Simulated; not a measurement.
# P2LaK2, a composed functional: a self-consistent calculation at fixed positions

Program: an electronic-structure code (development build), plane waves with its own PAW datasets. The cell is a known structure type with other elements put in, then strained and with its atoms displaced. It was generated, and needn't be a real material.

## Input

Lengths are in Å, energies in eV and positions fractional. Keys for the starting density, mixing and convergence are left out.

```yaml
crystal:
  lattice:
    - [0.004173, 4.738815, -0.004152]
    - [4.753664, 0.004173, -0.002624]
    - [2.382072, 2.376484, -5.717962]
  atoms:
    - { symbol: P, position: [0.326863, 0.414472, 0.227128] }
    - { symbol: P, position: [0.610503, 0.590327, 0.734096] }
    - { symbol: La, position: [0.012997, 0.027364, 0.949826] }
    - { symbol: K, position: [0.742484, 0.229155, 0.476915] }
    - { symbol: K, position: [0.180314, 0.713309, 0.550876] }
kpoints:
  mp_grid: { grid: [3, 3, 2], shift: [0, 0, 0] }
magnetization:
  spin_polarized: false
scf:
  occupations: { method: fermi_dirac }
hamiltonian:
  pseudopotentials: { kind: paw }
  xc:
    exchange: pbe
    correlation: pbe
    exx: { coeff: 0.331, omega: 0.132 }
basis:
  ecutwfc: 420
```

## Result

The hybrid ran on the mesh above. Its free energy and density were then corrected to a 4×4×3 mesh, by adding the change that a PBE run showed between the two meshes.

- Free energy: -10844.4845 eV per cell, -2168.8969 eV per atom (its zero depends on the PAW datasets)
- Valence electrons: 39
- k-points at the start of the run: 10
- Spin: not polarised

Electrons near each atom are the smooth valence density's integral over a sphere (radii in Å: P 1.39, La 1.40, K 1.40). The spheres may overlap, only waves up to 11 Å⁻¹ are summed, and the values aren't ionic charges.

| Atom | Electrons |
|---|---|
| P 1 | 4.28 |
| P 2 | 4.46 |
| La 3 | 8.00 |
| K 4 | 8.12 |
| K 5 | 8.17 |

Long-wave Fourier components of the smooth valence density, as its integral over the cell times exp(-iG·r), in electrons:

| h k l | d, Å | Re | Im |
|---|---|---|---|
| 0 0 1 | 5.715 | -6.79 | 3.67 |
| 0 1 1 | 4.391 | 0.38 | 0.28 |
| 0 1 0 | 4.387 | -0.02 | -1.14 |
| 1 0 1 | 4.380 | 1.70 | -0.13 |
| 1 0 0 | 4.375 | 4.73 | -0.74 |
| 1 1 1 | 3.359 | -1.65 | -2.06 |
| 1 -1 0 | 3.353 | -2.24 | 0.58 |
| 0 1 2 | 2.974 | 10.6 | 2.40 |
| 1 0 2 | 2.972 | 2.59 | 2.73 |
| 0 1 -1 | 2.971 | 7.82 | -1.26 |
| 1 0 -1 | 2.967 | 2.52 | -2.58 |
| 1 1 2 | 2.898 | 12.4 | 3.67 |
| 1 1 0 | 2.893 | 12.5 | 2.94 |
| 1 -1 1 | 2.893 | 14.1 | 1.65 |

This state isn't known to be the ground state.
